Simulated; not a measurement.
# RbAlF4, PBE: a self-consistent calculation at fixed positions

Program: an electronic-structure code (development build), plane waves with its own PAW datasets. The cell is strained, with displaced atoms. It was generated, and needn't be a real material.

## Input

Lengths are in Å, energies in eV and positions fractional. Keys for the starting density, mixing and convergence are left out.

```yaml
crystal:
  lattice:
    - [3.449861, 0.101727, -0.129725]
    - [0.101727, 3.757678, -0.116559]
    - [-0.2236, -0.200906, 6.217267]
  atoms:
    - { symbol: Rb, position: [0.501225, 0.495123, 0.501895] }
    - { symbol: Al, position: [0.004741, 0.004222, 0.994381] }
    - { symbol: F, position: [0.485458, 0.000202, 0.997009] }
    - { symbol: F, position: [0.992167, 0.492895, 0.001292] }
    - { symbol: F, position: [0.008734, 0.000287, 0.276622] }
    - { symbol: F, position: [0.002441, 0.002312, 0.719681] }
kpoints:
  mp_grid: { grid: [5, 5, 3], shift: [0.0, 0.5, 0.5] }
magnetization:
  spin_polarized: false
scf:
  occupations: { method: fermi_dirac }
  lower_state_search: "off"
hamiltonian:
  pseudopotentials: { kind: paw }
  xc: pbe
basis:
  ecutwfc: 420
```

## Result

- Free energy: -7046.6203 eV per cell, -1174.4367 eV per atom (its zero depends on the PAW datasets)
- Energy extrapolated to zero smearing: -7046.6203 eV per cell
- Valence electrons: 40
- k-points at the start of the run: 38
- Spin: not polarised

Electrons near each atom are the smooth valence density's integral over a sphere (radii in Å: Rb 1.40, Al 1.40, F 0.96). The spheres may overlap, only waves up to 11 Å⁻¹ are summed, and the values aren't ionic charges.

| Atom | Electrons |
|---|---|
| Rb 1 | 7.48 |
| Al 2 | 5.44 |
| F 3 | 6.89 |
| F 4 | 6.80 |
| F 5 | 6.79 |
| F 6 | 6.80 |

Long-wave Fourier components of the smooth valence density, as its integral over the cell times exp(-iG·r), in electrons:

| h k l | d, Å | Re | Im |
|---|---|---|---|
| 0 0 1 | 6.196 | 5.60 | 0.18 |
| 0 1 0 | 3.748 | 7.72 | -0.57 |
| 1 0 0 | 3.439 | 7.60 | -0.66 |
| 0 1 -1 | 3.296 | 3.08 | -0.22 |
| 0 1 1 | 3.125 | 2.91 | -0.04 |
| 1 0 -1 | 3.102 | 3.04 | -0.03 |
| 0 0 2 | 3.098 | 5.42 | -0.20 |
| 1 0 1 | 2.921 | 2.26 | -0.42 |
| 1 1 0 | 2.604 | 3.63 | -1.34 |
| 1 1 -1 | 2.487 | -14.4 | -0.92 |
| 1 -1 0 | 2.470 | 3.25 | -0.86 |
| 0 1 -2 | 2.462 | -12.1 | -0.40 |
| 1 0 -2 | 2.388 | -11.9 | 0.49 |
| 1 1 1 | 2.323 | -13.7 | -0.91 |

This state isn't known to be the ground state.
